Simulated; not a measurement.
# Eu4Ga4Ge4, PBE: a self-consistent calculation at fixed positions

Program: an electronic-structure code (development build), plane waves with its own PAW datasets. The cell is strained, with displaced atoms. It was generated, and needn't be a real material.

## Input

Lengths are in Å, energies in eV and positions fractional. Keys for the starting density, mixing and convergence are left out.

```yaml
crystal:
  lattice:
    - [2.080568, 3.697515, 0.114486]
    - [-2.16031, 3.743554, 0.007584]
    - [0.452238, 0.298147, 18.442529]
  atoms:
    - { symbol: Eu, position: [0.995414, 0.947607, 0.97891] }
    - { symbol: Eu, position: [0.094612, 0.965238, 0.500838] }
    - { symbol: Eu, position: [0.956687, 0.987332, 0.262467] }
    - { symbol: Eu, position: [0.982443, 0.979135, 0.745791] }
    - { symbol: Ga, position: [0.723717, 0.646327, 0.143129] }
    - { symbol: Ga, position: [0.337989, 0.316256, 0.64735] }
    - { symbol: Ga, position: [0.714108, 0.588954, 0.352896] }
    - { symbol: Ga, position: [0.314631, 0.282203, 0.847129] }
    - { symbol: Ge, position: [0.23991, 0.374051, 0.131465] }
    - { symbol: Ge, position: [0.67633, 0.735606, 0.627627] }
    - { symbol: Ge, position: [0.309779, 0.365825, 0.407391] }
    - { symbol: Ge, position: [0.669177, 0.596081, 0.887214] }
kpoints:
  mp_grid: { grid: [5, 5, 1], shift: [0.5, 0.0, 0.0] }
magnetization:
  spin_polarized: false
scf:
  occupations: { method: fermi_dirac }
  lower_state_search: "off"
hamiltonian:
  pseudopotentials: { kind: paw }
  xc: pbe
basis:
  ecutwfc: 420
```

## Result

- Free energy: -67354.3243 eV per cell, -5612.8604 eV per atom (its zero depends on the PAW datasets)
- Energy extrapolated to zero smearing: -67352.5902 eV per cell
- Valence electrons: 176
- k-points at the start of the run: 13
- Spin: not polarised

Electrons near each atom are the smooth valence density's integral over a sphere (radii in Å: Eu 1.40, Ga 1.40, Ge 1.40). The spheres may overlap, only waves up to 11 Å⁻¹ are summed, and the values aren't ionic charges.

| Atom | Electrons |
|---|---|
| Eu 1 | 14.71 |
| Eu 2 | 14.72 |
| Eu 3 | 14.74 |
| Eu 4 | 14.79 |
| Ga 5 | 12.58 |
| Ga 6 | 12.29 |
| Ga 7 | 12.16 |
| Ga 8 | 12.17 |
| Ge 9 | 13.41 |
| Ge 10 | 13.14 |
| Ge 11 | 13.04 |
| Ge 12 | 13.09 |

Long-wave Fourier components of the smooth valence density, as its integral over the cell times exp(-iG·r), in electrons:

| h k l | d, Å | Re | Im |
|---|---|---|---|
| 0 0 1 | 18.418 | -3.30 | 3.99 |
| 0 0 2 | 9.209 | -8.47 | 3.99 |
| 0 0 3 | 6.139 | -1.69 | 2.36 |
| 0 0 4 | 4.604 | -30.1 | 16.2 |
| 1 1 0 | 3.718 | -4.76 | 3.95 |
| 0 1 0 | 3.717 | -1.19 | 3.95 |
| 0 0 5 | 3.683 | -6.20 | 2.01 |
| 1 1 1 | 3.669 | -3.09 | -0.36 |
| 0 1 -1 | 3.663 | -7.38 | -9.81 |
| 1 0 0 | 3.645 | 16.0 | -1.53 |
| 0 1 1 | 3.625 | -1.03 | 12.5 |
| 1 1 -1 | 3.621 | 1.95 | -0.31 |
| 1 0 1 | 3.617 | 10.3 | 0.24 |
| 1 0 -1 | 3.536 | -0.33 | 15.5 |

This state isn't known to be the ground state.
